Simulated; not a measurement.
# Ca2H2Bi2Mg3NF3, PBE: a self-consistent calculation at fixed positions

Program: an electronic-structure code (development build), plane waves with its own PAW datasets. The cell is a stack of two films. It was generated, and needn't be a real material.

## Input

Lengths are in Å, energies in eV and positions fractional. Keys for the starting density, mixing and convergence are left out.

```yaml
crystal:
  lattice:
    - [4.061272, -0.003941, -0.016259]
    - [0.003941, -4.059391, 0.000465]
    - [-0.050886, -0.001454, 12.719142]
  atoms:
    - { symbol: Ca, position: [0.996603, 0.394587, 0.213792] }
    - { symbol: Ca, position: [0.464942, 0.893254, 0.041951] }
    - { symbol: H, position: [0.456133, 0.379697, 0.128082] }
    - { symbol: H, position: [0.96085, 0.836049, 0.129846] }
    - { symbol: Bi, position: [0.986902, 0.398867, 0.514226] }
    - { symbol: Bi, position: [0.415531, 0.923125, 0.317922] }
    - { symbol: Mg, position: [0.394899, 0.809384, 0.883182] }
    - { symbol: Mg, position: [0.435129, 0.345111, 0.702385] }
    - { symbol: Mg, position: [0.968695, 0.827809, 0.699688] }
    - { symbol: "N", position: [0.406211, 0.820503, 0.686865] }
    - { symbol: F, position: [0.915833, 0.336477, 0.71099] }
    - { symbol: F, position: [0.888866, 0.842201, 0.885385] }
    - { symbol: F, position: [0.437417, 0.337199, 0.87722] }
kpoints:
  mp_grid: { grid: [5, 5, 2], shift: [0.5, 0.0, 0.0] }
magnetization:
  spin_polarized: false
scf:
  occupations: { method: fermi_dirac, width: 0.093 }
  lower_state_search: "off"
hamiltonian:
  pseudopotentials: { kind: paw }
  xc: pbe
basis:
  ecutwfc: 420
```

## Result

- Free energy: -37042.0091 eV per cell, -2849.3853 eV per atom (its zero depends on the PAW datasets)
- Energy extrapolated to zero smearing: -37041.9277 eV per cell
- Valence electrons: 108
- k-points at the start of the run: 26
- Spin: not polarised

Electrons near each atom are the smooth valence density's integral over a sphere (radii in Å: Ca 1.40, H 0.66, Bi 1.40, Mg 1.40, N 1.02, F 0.96). The spheres may overlap, only waves up to 11 Å⁻¹ are summed, and the values aren't ionic charges.

| Atom | Electrons |
|---|---|
| Ca 1 | 8.62 |
| Ca 2 | 8.65 |
| H 3 | 0.65 |
| H 4 | 0.65 |
| Bi 5 | 12.71 |
| Bi 6 | 12.88 |
| Mg 7 | 9.78 |
| Mg 8 | 9.80 |
| Mg 9 | 9.96 |
| N 10 | 4.93 |
| F 11 | 6.81 |
| F 12 | 6.73 |
| F 13 | 6.74 |

Long-wave Fourier components of the smooth valence density, as its integral over the cell times exp(-iG·r), in electrons:

| h k l | d, Å | Re | Im |
|---|---|---|---|
| 0 0 1 | 12.719 | 0.24 | 20.5 |
| 0 0 2 | 6.359 | -18.2 | 2.64 |
| 0 0 3 | 4.240 | 7.68 | 5.29 |
| 1 0 0 | 4.061 | -3.63 | -10.0 |
| 0 1 0 | 4.059 | 1.68 | 5.39 |
| 1 0 -1 | 3.878 | -14.3 | -2.81 |
| 0 1 1 | 3.868 | 8.85 | 7.12 |
| 0 1 -1 | 3.867 | 12.1 | 17.1 |
| 1 0 1 | 3.860 | -18.1 | -0.73 |
| 1 0 -2 | 3.435 | -4.32 | 17.1 |
| 0 1 2 | 3.422 | -10.8 | 12.0 |
| 0 1 -2 | 3.421 | 8.67 | -8.86 |
| 1 0 2 | 3.410 | 5.38 | -11.6 |
| 0 0 4 | 3.180 | 1.47 | 13.7 |

This state isn't known to be the ground state.
